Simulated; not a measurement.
# Sc5Pd4Si6, PBE: a self-consistent calculation at fixed positions

Program: an electronic-structure code (development build), plane waves with its own PAW datasets. The cell is a slab in vacuum. It was generated, and needn't be a real material.

## Input

Lengths are in Å, energies in eV and positions fractional. Keys for the starting density, mixing and convergence are left out.

```yaml
crystal:
  lattice:
    - [8.412912, 0.0, 0.0]
    - [-3.068337, -7.702056, 0.0]
    - [0.0, 0.0, 20.40698673]
  atoms:
    - { symbol: Sc, position: [0.931182, 0.070787, 0.5685661] }
    - { symbol: Sc, position: [0.261083, 0.741558, 0.43792667] }
    - { symbol: Sc, position: [0.680607, 0.333441, 0.52190284] }
    - { symbol: Sc, position: [0.64442, 0.701594, 0.47799475] }
    - { symbol: Sc, position: [0.298591, 0.369408, 0.47645111] }
    - { symbol: Pd, position: [0.426335, 0.101799, 0.41980511] }
    - { symbol: Pd, position: [0.904142, 0.572775, 0.41652401] }
    - { symbol: Pd, position: [0.508175, 0.960409, 0.5408859] }
    - { symbol: Pd, position: [0.03716, 0.495412, 0.54303993] }
    - { symbol: Si, position: [0.708003, 0.039845, 0.44789842] }
    - { symbol: Si, position: [0.96101, 0.299018, 0.45148559] }
    - { symbol: Si, position: [0.227189, 0.0194, 0.50391493] }
    - { symbol: Si, position: [0.97862, 0.773405, 0.50756748] }
    - { symbol: Si, position: [0.341878, 0.647432, 0.5543858] }
    - { symbol: Si, position: [0.502877, 0.49274, 0.58347599] }
kpoints:
  mp_grid: { grid: [3, 3, 1], shift: [0.5, 0.0, 0.0] }
magnetization:
  spin_polarized: false
scf:
  occupations: { method: fermi_dirac, width: 0.069 }
  lower_state_search: "off"
hamiltonian:
  pseudopotentials: { kind: paw }
  xc: pbe
efield:
  axis: 3
  dipole_correction: true
basis:
  ecutwfc: 420
```

## Result

- Free energy: -42383.6891 eV per cell, -2825.5793 eV per atom (its zero depends on the PAW datasets)
- Energy extrapolated to zero smearing: -42383.5934 eV per cell
- Valence electrons: 151
- k-points at the start of the run: 5
- Spin: not polarised

Electrons near each atom are the smooth valence density's integral over a sphere (radii in Å: Sc 1.40, Pd 1.40, Si 1.40). The spheres may overlap, only waves up to 11 Å⁻¹ are summed, and the values aren't ionic charges.

| Atom | Electrons |
|---|---|
| Sc 1 | 9.28 |
| Sc 2 | 9.49 |
| Sc 3 | 9.45 |
| Sc 4 | 9.51 |
| Sc 5 | 9.52 |
| Pd 6 | 17.27 |
| Pd 7 | 17.24 |
| Pd 8 | 17.32 |
| Pd 9 | 17.38 |
| Si 10 | 3.29 |
| Si 11 | 3.37 |
| Si 12 | 3.45 |
| Si 13 | 3.41 |
| Si 14 | 3.57 |
| Si 15 | 3.31 |

Long-wave Fourier components of the smooth valence density, as its integral over the cell times exp(-iG·r), in electrons:

| h k l | d, Å | Re | Im |
|---|---|---|---|
| 0 0 1 | 20.407 | -140 | -8.34 |
| 0 0 2 | 10.204 | 109 | 13.0 |
| 1 0 0 | 7.816 | -5.77 | -0.97 |
| 0 1 0 | 7.702 | -7.84 | 1.70 |
| 1 0 1 | 7.299 | 3.26 | 3.02 |
| 1 0 -1 | 7.299 | 8.41 | -1.13 |
| 0 1 1 | 7.206 | 9.87 | 0.51 |
| 0 1 -1 | 7.206 | 4.99 | -3.69 |
| 1 -1 0 | 6.912 | -37.7 | -9.70 |
| 0 0 3 | 6.802 | -68.5 | -11.8 |
| 1 -1 1 | 6.546 | 18.6 | 11.6 |
| 1 -1 -1 | 6.546 | 50.3 | 3.08 |
| 1 0 2 | 6.205 | -1.16 | -4.97 |
| 1 0 -2 | 6.205 | -11.1 | 3.39 |

This state isn't known to be the ground state.
